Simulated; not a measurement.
# AuCrS2, a composed functional: a self-consistent calculation at fixed positions

Program: an electronic-structure code (development build), plane waves with its own PAW datasets. The cell matches entry 1510099 of the Crystallography Open Database, at 0.994 times its volume per atom.

## Input

Lengths are in Å, energies in eV and positions fractional. Keys for the starting density, mixing and convergence are left out.

```yaml
crystal:
  lattice:
    - [1.737699, 3.009782, 0.0]
    - [-1.737699, 3.009782, 0.0]
    - [-1.737699, 1.003257, 7.140148]
  atoms:
    - { symbol: Au, position: [0.8327, 0.3346, 0.4982] }
    - { symbol: Cr, position: [0.3333, 0.3334, 0.9999] }
    - { symbol: S, position: [0.9403, 0.1194, 0.821] }
    - { symbol: S, position: [0.7253, 0.5494, 0.176] }
kpoints:
  mp_grid: { grid: [6, 6, 3], shift: [0.0, 0.0, 0.5] }
magnetization:
  spin_polarized: false
scf:
  occupations: { method: fermi_dirac }
  lower_state_search: "off"
hamiltonian:
  pseudopotentials: { kind: paw }
  xc: { exchange: { slater: 0.37, pbe: 0.63 }, correlation: pbe }
basis:
  ecutwfc: 420
```

## Result

- Free energy: -18126.6431 eV per cell, -4531.6608 eV per atom (its zero depends on the PAW datasets)
- Energy extrapolated to zero smearing: -18126.5469 eV per cell
- Valence electrons: 45
- k-points at the start of the run: 34
- Spin: not polarised

Electrons near each atom are the smooth valence density's integral over a sphere (radii in Å: Au 1.40, Cr 1.40, S 1.32). The spheres may overlap, only waves up to 11 Å⁻¹ are summed, and the values aren't ionic charges.

| Atom | Electrons |
|---|---|
| Au 1 | 17.87 |
| Cr 2 | 13.60 |
| S 3 | 5.50 |
| S 4 | 5.52 |

Long-wave Fourier components of the smooth valence density, as its integral over the cell times exp(-iG·r), in electrons:

| h k l | d, Å | Re | Im |
|---|---|---|---|
| 0 0 1 | 7.140 | 0.07 | -0.14 |
| 0 0 2 | 3.570 | 19.6 | 0.24 |
| 0 1 1 | 2.981 | 3.06 | 5.39 |
| 1 1 0 | 2.981 | 3.05 | -5.40 |
| 1 0 0 | 2.981 | 3.05 | 5.40 |
| 0 1 0 | 2.897 | -10.8 | -18.5 |
| 1 0 -1 | 2.897 | -10.8 | -18.5 |
| 1 1 1 | 2.897 | -10.8 | 18.5 |
| 1 1 -1 | 2.624 | -7.46 | 13.2 |
| 1 0 1 | 2.624 | -7.46 | -13.2 |
| 0 1 2 | 2.624 | -7.46 | -13.2 |
| 0 1 -1 | 2.463 | -0.76 | -1.57 |
| 1 0 -2 | 2.463 | -0.77 | -1.57 |
| 1 1 2 | 2.463 | -0.77 | 1.57 |

This state isn't known to be the ground state.
